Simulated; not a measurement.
# Na4I2Rb2, PBE0: a self-consistent calculation at fixed positions

Program: an electronic-structure code (development build), plane waves with its own PAW datasets. The cell is a known structure type with other elements put in, at an estimated volume. It was generated, and needn't be a real material.

## Input

Lengths are in Å, energies in eV and positions fractional. Keys for the starting density, mixing and convergence are left out.

```yaml
crystal:
  lattice:
    - [7.60846, 0.0, 0.0]
    - [0.0, 4.666002, 0.0]
    - [4.2e-05, 0.0, 7.866938]
  atoms:
    - { symbol: Na, position: [0.53302, 0.0, 0.74363] }
    - { symbol: Na, position: [0.99824, 0.5, 0.75634] }
    - { symbol: Na, position: [0.53302, 0.0, 0.25638] }
    - { symbol: Na, position: [0.99824, 0.5, 0.24366] }
    - { symbol: I, position: [0.17386, 0.0, 0.5] }
    - { symbol: I, position: [0.357, 0.5, 0.0] }
    - { symbol: Rb, position: [0.68091, 0.5, 0.5] }
    - { symbol: Rb, position: [0.85072, 0.0, 0.0] }
kpoints:
  mp_grid: { grid: [2, 2, 1], shift: [0, 0, 0] }
magnetization:
  spin_polarized: false
scf:
  occupations: { method: fermi_dirac }
hamiltonian:
  pseudopotentials: { kind: paw }
  xc: pbe0
basis:
  ecutwfc: 420
```

## Result

The hybrid ran on the mesh above. Its free energy and density were then corrected to a 3×4×3 mesh, by adding the change that a PBE run showed between the two meshes.

- Free energy: -27520.8364 eV per cell, -3440.1046 eV per atom (its zero depends on the PAW datasets)
- Valence electrons: 88
- k-points at the start of the run: 4
- Spin: not polarised

Electrons near each atom are the smooth valence density's integral over a sphere (radii in Å: Na 1.40, I 1.40, Rb 1.40). The spheres may overlap, only waves up to 11 Å⁻¹ are summed, and the values aren't ionic charges.

| Atom | Electrons |
|---|---|
| Na 1 | 8.26 |
| Na 2 | 8.26 |
| Na 3 | 8.26 |
| Na 4 | 8.26 |
| I 5 | 15.11 |
| I 6 | 15.11 |
| Rb 7 | 7.50 |
| Rb 8 | 7.50 |

Long-wave Fourier components of the smooth valence density, as its integral over the cell times exp(-iG·r), in electrons:

| h k l | d, Å | Re | Im |
|---|---|---|---|
| 1 0 0 | 7.609 | -0.83 | -8.92 |
| 1 0 1 | 5.469 | -7.40 | 0.70 |
| 1 0 -1 | 5.469 | -7.40 | 0.70 |
| 0 1 1 | 4.013 | -15.4 | 0.00 |
| 0 1 -1 | 4.013 | -15.4 | 0.00 |
| 1 1 0 | 3.978 | -9.88 | 0.98 |
| 1 -1 0 | 3.978 | -9.88 | 0.98 |
| 0 0 2 | 3.933 | 6.49 | 0.00 |
| 2 0 0 | 3.804 | 12.5 | -2.50 |
| 1 1 1 | 3.550 | 2.70 | 27.5 |
| 1 -1 1 | 3.550 | 2.70 | 27.5 |
| 1 1 -1 | 3.550 | 2.70 | 27.5 |
| 1 -1 -1 | 3.550 | 2.70 | 27.5 |
| 1 0 2 | 3.494 | -1.34 | -13.9 |

This state isn't known to be the ground state.
